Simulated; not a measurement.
# Tl2Se4Al2, PBEsol: a self-consistent calculation at fixed positions

Program: an electronic-structure code (development build), plane waves with its own PAW datasets. The cell is strained, with displaced atoms. It was generated, and needn't be a real material.

## Input

Lengths are in Å, energies in eV and positions fractional. Keys for the starting density, mixing and convergence are left out.

```yaml
crystal:
  lattice:
    - [0.037623, -0.024458, 6.413364]
    - [4.06293, -4.179056, 3.246586]
    - [3.82872, 3.98247, -3.19822]
  atoms:
    - { symbol: Tl, position: [0.25061, 0.01473, 0.026385] }
    - { symbol: Tl, position: [0.621605, 0.060331, 0.950219] }
    - { symbol: Se, position: [0.614118, 0.533114, 0.867548] }
    - { symbol: Se, position: [0.219507, 0.183423, 0.561998] }
    - { symbol: Se, position: [0.31397, 0.526811, 0.179848] }
    - { symbol: Se, position: [0.781161, 0.854528, 0.473814] }
    - { symbol: Al, position: [0.74293, 0.546184, 0.441533] }
    - { symbol: Al, position: [0.277007, 0.436001, 0.47626] }
kpoints:
  mp_grid: { grid: [4, 3, 3], shift: [0.0, 0.5, 0.0] }
magnetization:
  spin_polarized: false
scf:
  occupations: { method: methfessel_paxton, width: 0.0253 }
  lower_state_search: "off"
hamiltonian:
  pseudopotentials: { kind: paw }
  xc: pbesol
basis:
  ecutwfc: 420
```

## Result

- Free energy: -45339.4294 eV per cell, -5667.4287 eV per atom (its zero depends on the PAW datasets)
- Energy extrapolated to zero smearing: -45339.4294 eV per cell
- Valence electrons: 96
- k-points at the start of the run: 19
- Spin: not polarised

Electrons near each atom are the smooth valence density's integral over a sphere (radii in Å: Tl 1.40, Se 1.40, Al 1.40). The spheres may overlap, only waves up to 11 Å⁻¹ are summed, and the values aren't ionic charges.

| Atom | Electrons |
|---|---|
| Tl 1 | 11.23 |
| Tl 2 | 11.35 |
| Se 3 | 14.92 |
| Se 4 | 15.29 |
| Se 5 | 15.09 |
| Se 6 | 15.11 |
| Al 7 | 2.20 |
| Al 8 | 2.41 |

Long-wave Fourier components of the smooth valence density, as its integral over the cell times exp(-iG·r), in electrons:

| h k l | d, Å | Re | Im |
|---|---|---|---|
| 0 1 0 | 5.803 | 3.54 | -1.43 |
| 0 0 1 | 5.526 | 5.55 | 1.37 |
| 1 1 -1 | 5.053 | 5.39 | -2.39 |
| 1 0 0 | 5.017 | -18.1 | -6.63 |
| 1 1 0 | 5.004 | -10.4 | 2.27 |
| 1 0 -1 | 4.947 | -6.64 | 1.12 |
| 0 1 -1 | 4.065 | -14.7 | -4.72 |
| 0 1 1 | 3.942 | -0.84 | 3.84 |
| 1 2 -1 | 3.213 | 32.3 | -2.98 |
| 2 1 -1 | 3.206 | 28.6 | 2.62 |
| 1 -1 0 | 3.180 | 28.2 | 3.50 |
| 1 2 0 | 3.170 | -34.4 | 7.05 |
| 1 -1 -1 | 3.132 | -32.1 | -11.2 |
| 1 1 -2 | 3.103 | -24.3 | -7.62 |

This state isn't known to be the ground state.
